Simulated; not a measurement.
# Ge2Ni4O8, a composed functional: a self-consistent calculation at fixed positions

Program: an electronic-structure code (development build), plane waves with its own PAW datasets. The cell is a known structure type with other elements put in, at an estimated volume. It was generated, and needn't be a real material.

## Input

Lengths are in Å, energies in eV and positions fractional. Keys for the starting density, mixing and convergence are left out.

```yaml
crystal:
  lattice:
    - [0.0, 3.95159482, 3.95159482]
    - [3.95159482, 0.0, 3.95159482]
    - [3.95159482, 3.95159482, 0.0]
  atoms:
    - { symbol: Ge, position: [0.125, 0.125, 0.125] }
    - { symbol: Ge, position: [0.875, 0.875, 0.875] }
    - { symbol: Ni, position: [0.5, 0.5, 0.5] }
    - { symbol: Ni, position: [0.0, 0.5, 0.5] }
    - { symbol: Ni, position: [0.5, 0.5, 0.0] }
    - { symbol: Ni, position: [0.5, 0.0, 0.5] }
    - { symbol: O, position: [0.2416, 0.2416, 0.2416] }
    - { symbol: O, position: [0.2248, 0.7584, 0.7584] }
    - { symbol: O, position: [0.2416, 0.2416, 0.7752] }
    - { symbol: O, position: [0.7584, 0.2248, 0.7584] }
    - { symbol: O, position: [0.7752, 0.2416, 0.2416] }
    - { symbol: O, position: [0.7584, 0.7584, 0.7584] }
    - { symbol: O, position: [0.2416, 0.7752, 0.2416] }
    - { symbol: O, position: [0.7584, 0.7584, 0.2248] }
kpoints:
  mp_grid: { grid: [4, 4, 4], shift: [0.0, 0.0, 0.0] }
magnetization:
  spin_polarized: false
scf:
  occupations: { method: fermi_dirac }
  lower_state_search: "off"
hamiltonian:
  pseudopotentials: { kind: paw }
  xc: { exchange: slater, correlation: lyp }
basis:
  ecutwfc: 420
```

## Result

- Free energy: -35708.3605 eV per cell, -2550.5972 eV per atom (its zero depends on the PAW datasets)
- Energy extrapolated to zero smearing: -35708.0395 eV per cell
- Valence electrons: 148
- k-points at the start of the run: 8
- Spin: not polarised

Electrons near each atom are the smooth valence density's integral over a sphere (radii in Å: Ge 1.40, Ni 1.38, O 0.95). The spheres may overlap, only waves up to 11 Å⁻¹ are summed, and the values aren't ionic charges.

| Atom | Electrons |
|---|---|
| Ge 1 | 17.48 |
| Ge 2 | 17.48 |
| Ni 3 | 17.97 |
| Ni 4 | 17.97 |
| Ni 5 | 17.97 |
| Ni 6 | 17.97 |
| O 7 | 5.89 |
| O 8 | 5.89 |
| O 9 | 5.89 |
| O 10 | 5.89 |
| O 11 | 5.89 |
| O 12 | 5.89 |
| O 13 | 5.89 |
| O 14 | 5.89 |

Long-wave Fourier components of the smooth valence density, as its integral over the cell times exp(-iG·r), in electrons:

| h k l | d, Å | Re | Im |
|---|---|---|---|
| 0 0 1 | 4.563 | -11.8 | 0.00 |
| 0 1 0 | 4.563 | -11.8 | 0.00 |
| 1 0 0 | 4.563 | -11.8 | 0.00 |
| 1 1 1 | 4.563 | 11.8 | 0.00 |
| 0 1 -1 | 2.794 | 18.7 | 0.00 |
| 1 0 -1 | 2.794 | 18.7 | 0.00 |
| 1 1 2 | 2.794 | -18.7 | 0.00 |
| 1 2 1 | 2.794 | -18.7 | 0.00 |
| 1 -1 0 | 2.794 | 18.7 | 0.00 |
| 2 1 1 | 2.794 | -18.7 | 0.00 |
| 0 1 2 | 2.383 | -36.4 | 0.00 |
| 0 2 1 | 2.383 | -36.4 | 0.00 |
| 1 0 2 | 2.383 | -36.4 | 0.00 |
| 1 1 -1 | 2.383 | 36.4 | 0.00 |

This state isn't known to be the ground state.
